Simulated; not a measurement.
# B2Ni2I6, PBE: a self-consistent calculation at fixed positions

Program: an electronic-structure code (development build), plane waves with its own PAW datasets. The cell is a known structure type with other elements put in, then strained and with its atoms displaced. It was generated, and needn't be a real material.

## Input

Lengths are in Å, energies in eV and positions fractional. Keys for the starting density, mixing and convergence are left out.

```yaml
crystal:
  lattice:
    - [7.656684, 0.024953, -0.089107]
    - [-3.806732, 6.418353, 0.022953]
    - [-0.074649, -0.020895, 6.247027]
  atoms:
    - { symbol: B, position: [0.32709, 0.667978, 0.755624] }
    - { symbol: B, position: [0.664833, 0.338337, 0.246438] }
    - { symbol: Ni, position: [0.974748, 0.983377, 0.99842] }
    - { symbol: Ni, position: [0.002617, 0.992726, 0.492991] }
    - { symbol: I, position: [0.149871, 0.322054, 0.235062] }
    - { symbol: I, position: [0.846293, 0.180837, 0.746496] }
    - { symbol: I, position: [0.665427, 0.819373, 0.277205] }
    - { symbol: I, position: [0.849676, 0.690346, 0.75648] }
    - { symbol: I, position: [0.152805, 0.836362, 0.246367] }
    - { symbol: I, position: [0.313659, 0.160391, 0.767227] }
kpoints:
  mp_grid: { grid: [3, 3, 3], shift: [0.0, 0.0, 0.5] }
magnetization:
  spin_polarized: false
scf:
  occupations: { method: fermi_dirac }
  lower_state_search: "off"
hamiltonian:
  pseudopotentials: { kind: paw }
  xc: pbe
basis:
  ecutwfc: 420
```

## Result

- Free energy: -57058.8553 eV per cell, -5705.8855 eV per atom (its zero depends on the PAW datasets)
- Energy extrapolated to zero smearing: -57058.7217 eV per cell
- Valence electrons: 144
- k-points at the start of the run: 14
- Spin: not polarised

Electrons near each atom are the smooth valence density's integral over a sphere (radii in Å: B 1.15, Ni 1.38, I 1.40). The spheres may overlap, only waves up to 11 Å⁻¹ are summed, and the values aren't ionic charges.

| Atom | Electrons |
|---|---|
| B 1 | 1.78 |
| B 2 | 1.77 |
| Ni 3 | 17.68 |
| Ni 4 | 17.62 |
| I 5 | 15.07 |
| I 6 | 15.04 |
| I 7 | 15.06 |
| I 8 | 15.13 |
| I 9 | 15.09 |
| I 10 | 15.06 |

Long-wave Fourier components of the smooth valence density, as its integral over the cell times exp(-iG·r), in electrons:

| h k l | d, Å | Re | Im |
|---|---|---|---|
| 1 0 0 | 6.597 | 52.4 | 1.50 |
| 1 -1 0 | 6.559 | 49.6 | -0.35 |
| 0 1 0 | 6.431 | 47.2 | 3.15 |
| 0 0 1 | 6.246 | 1.23 | -0.38 |
| 1 0 -1 | 4.590 | 17.9 | -2.55 |
| 1 -1 -1 | 4.562 | -17.1 | -0.09 |
| 0 1 -1 | 4.495 | -19.8 | -3.09 |
| 1 -1 1 | 4.486 | 17.8 | -2.02 |
| 1 0 1 | 4.483 | -15.0 | -0.62 |
| 0 1 1 | 4.466 | 17.8 | -1.65 |
| 2 -1 0 | 3.828 | 8.72 | 0.15 |
| 1 1 0 | 3.751 | 8.81 | 0.94 |
| 1 -2 0 | 3.730 | 8.83 | -8.12 |
| 2 0 0 | 3.298 | -0.87 | 2.09 |

This state isn't known to be the ground state.
